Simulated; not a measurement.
# Cu2Sb2, PBE +U: a self-consistent calculation at fixed positions

Program: an electronic-structure code (development build), plane waves with its own PAW datasets. The cell is a known structure type with other elements put in, at an estimated volume. It was generated, and needn't be a real material.

## Input

Lengths are in Å, energies in eV and positions fractional. Keys for the starting density, mixing and convergence are left out.

```yaml
crystal:
  lattice:
    - [5.31022085, 2.65511043, 2.65511043]
    - [2.65511043, 5.31022085, 2.65511043]
    - [2.65511043, 2.65511043, 5.31022085]
  atoms:
    - { symbol: Cu, position: [0.0, 0.0, 0.0], spin: 1.0 }
    - { symbol: Cu, position: [0.5, 0.5, 0.5], spin: 1.0 }
    - { symbol: Sb, position: [0.25, 0.25, 0.25] }
    - { symbol: Sb, position: [0.75, 0.75, 0.75] }
kpoints:
  mp_grid: { grid: [6, 6, 6], shift: [0.5, 0.5, 0.5] }
magnetization:
  spin_polarized: true
scf:
  occupations: { method: fermi_dirac }
hamiltonian:
  pseudopotentials: { kind: paw }
  xc: pbe
  hubbard:
    sites: [{ species: Cu, l: d, u_eff: 5.73 }]
    projectors: all-electron-ortho-atomic
basis:
  ecutwfc: 420
```

## Result

- Free energy: -26217.3279 eV per cell, -6554.3320 eV per atom (its zero depends on the PAW datasets)
- Energy extrapolated to zero smearing: -26217.3010 eV per cell
- Valence electrons: 68
- k-points at the start of the run: 28
- Spin: collinear, with every site's spin moment under 0.01 μB

Electrons near each atom are the smooth valence density's integral over a sphere (radii in Å: Cu 1.40, Sb 1.40). The spheres may overlap, only waves up to 11 Å⁻¹ are summed, and the values aren't ionic charges.

| Atom | Electrons |
|---|---|
| Cu 1 | 18.80 |
| Cu 2 | 18.80 |
| Sb 3 | 13.16 |
| Sb 4 | 13.16 |

Long-wave Fourier components of the smooth valence density, as its integral over the cell times exp(-iG·r), in electrons:

| h k l | d, Å | Re | Im |
|---|---|---|---|
| 2 2 2 | 3.066 | 11.5 | 0.00 |
| 0 1 1 | 3.066 | 11.5 | 0.00 |
| 1 0 1 | 3.066 | 11.5 | 0.00 |
| 1 1 0 | 3.066 | 11.5 | 0.00 |
| 1 1 2 | 2.655 | 43.3 | 0.00 |
| 1 2 1 | 2.655 | 43.3 | 0.00 |
| 2 1 1 | 2.655 | 43.3 | 0.00 |
| 2 3 3 | 1.877 | 32.5 | 0.00 |
| 3 2 3 | 1.877 | 32.5 | 0.00 |
| 3 3 2 | 1.877 | 32.5 | 0.00 |
| 0 1 -1 | 1.877 | 32.5 | 0.00 |
| 1 0 -1 | 1.877 | 32.5 | 0.00 |
| 1 -1 0 | 1.877 | 32.5 | 0.00 |
| 3 3 4 | 1.601 | 9.85 | 0.00 |

This state isn't known to be the ground state.
